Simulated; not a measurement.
# S4Br4Ge4, r2SCAN: a self-consistent calculation at fixed positions

Program: an electronic-structure code (development build), plane waves with its own PAW datasets. The cell is a known structure type with other elements put in, then strained and with its atoms displaced. It was generated, and needn't be a real material.

## Input

Lengths are in Å, energies in eV and positions fractional. Keys for the starting density, mixing and convergence are left out.

```yaml
crystal:
  lattice:
    - [7.931779, 0.133398, -0.169497]
    - [0.1578, 9.276922, 0.194256]
    - [-0.081648, 0.079104, 4.021519]
  atoms:
    - { symbol: S, position: [0.827691, 0.080225, 0.227605] }
    - { symbol: S, position: [0.176245, 0.925804, 0.75843] }
    - { symbol: S, position: [0.321096, 0.417762, 0.247382] }
    - { symbol: S, position: [0.677461, 0.581844, 0.752823] }
    - { symbol: Br, position: [0.514906, 0.834177, 0.250917] }
    - { symbol: Br, position: [0.493839, 0.163376, 0.751507] }
    - { symbol: Br, position: [0.020526, 0.665, 0.241193] }
    - { symbol: Br, position: [0.979226, 0.331967, 0.729936] }
    - { symbol: Ge, position: [0.128872, 0.148847, 0.244871] }
    - { symbol: Ge, position: [0.876944, 0.853043, 0.772893] }
    - { symbol: Ge, position: [0.627145, 0.348742, 0.234726] }
    - { symbol: Ge, position: [0.381602, 0.649122, 0.752761] }
kpoints:
  mp_grid: { grid: [3, 2, 5], shift: [0.0, 0.5, 0.0] }
magnetization:
  spin_polarized: false
scf:
  occupations: { method: fermi_dirac }
  lower_state_search: "off"
hamiltonian:
  pseudopotentials: { kind: paw }
  xc: r2scan
basis:
  ecutwfc: 500
```

## Result

- Free energy: -32005.4890 eV per cell, -2667.1241 eV per atom (its zero depends on the PAW datasets)
- Energy extrapolated to zero smearing: -32005.3324 eV per cell
- Valence electrons: 108
- k-points at the start of the run: 15
- Spin: not polarised

Electrons near each atom are the smooth valence density's integral over a sphere (radii in Å: S 1.32, Br 1.40, Ge 1.40). The spheres may overlap, only waves up to 11 Å⁻¹ are summed, and the values aren't ionic charges.

| Atom | Electrons |
|---|---|
| S 1 | 5.06 |
| S 2 | 5.06 |
| S 3 | 5.05 |
| S 4 | 5.08 |
| Br 5 | 5.98 |
| Br 6 | 5.98 |
| Br 7 | 6.01 |
| Br 8 | 5.99 |
| Ge 9 | 12.37 |
| Ge 10 | 12.38 |
| Ge 11 | 12.36 |
| Ge 12 | 12.40 |

Long-wave Fourier components of the smooth valence density, as its integral over the cell times exp(-iG·r), in electrons:

| h k l | d, Å | Re | Im |
|---|---|---|---|
| 0 1 0 | 9.267 | 0.59 | -0.40 |
| 1 0 0 | 7.923 | -0.19 | 0.44 |
| 1 1 0 | 6.129 | 17.3 | -0.59 |
| 1 -1 0 | 5.920 | 16.8 | 0.08 |
| 0 2 0 | 4.633 | -13.9 | -0.35 |
| 1 2 0 | 4.062 | -18.8 | 0.22 |
| 0 0 1 | 4.016 | 3.71 | -0.03 |
| 2 0 0 | 3.962 | 7.89 | -0.41 |
| 1 -2 0 | 3.940 | 20.0 | -1.08 |
| 0 1 1 | 3.742 | -26.0 | 0.78 |
| 2 1 0 | 3.690 | -26.1 | 1.40 |
| 1 0 -1 | 3.646 | 1.29 | 1.92 |
| 0 1 -1 | 3.630 | 27.8 | 0.57 |
| 2 -1 0 | 3.597 | 25.6 | -1.61 |

This state isn't known to be the ground state.
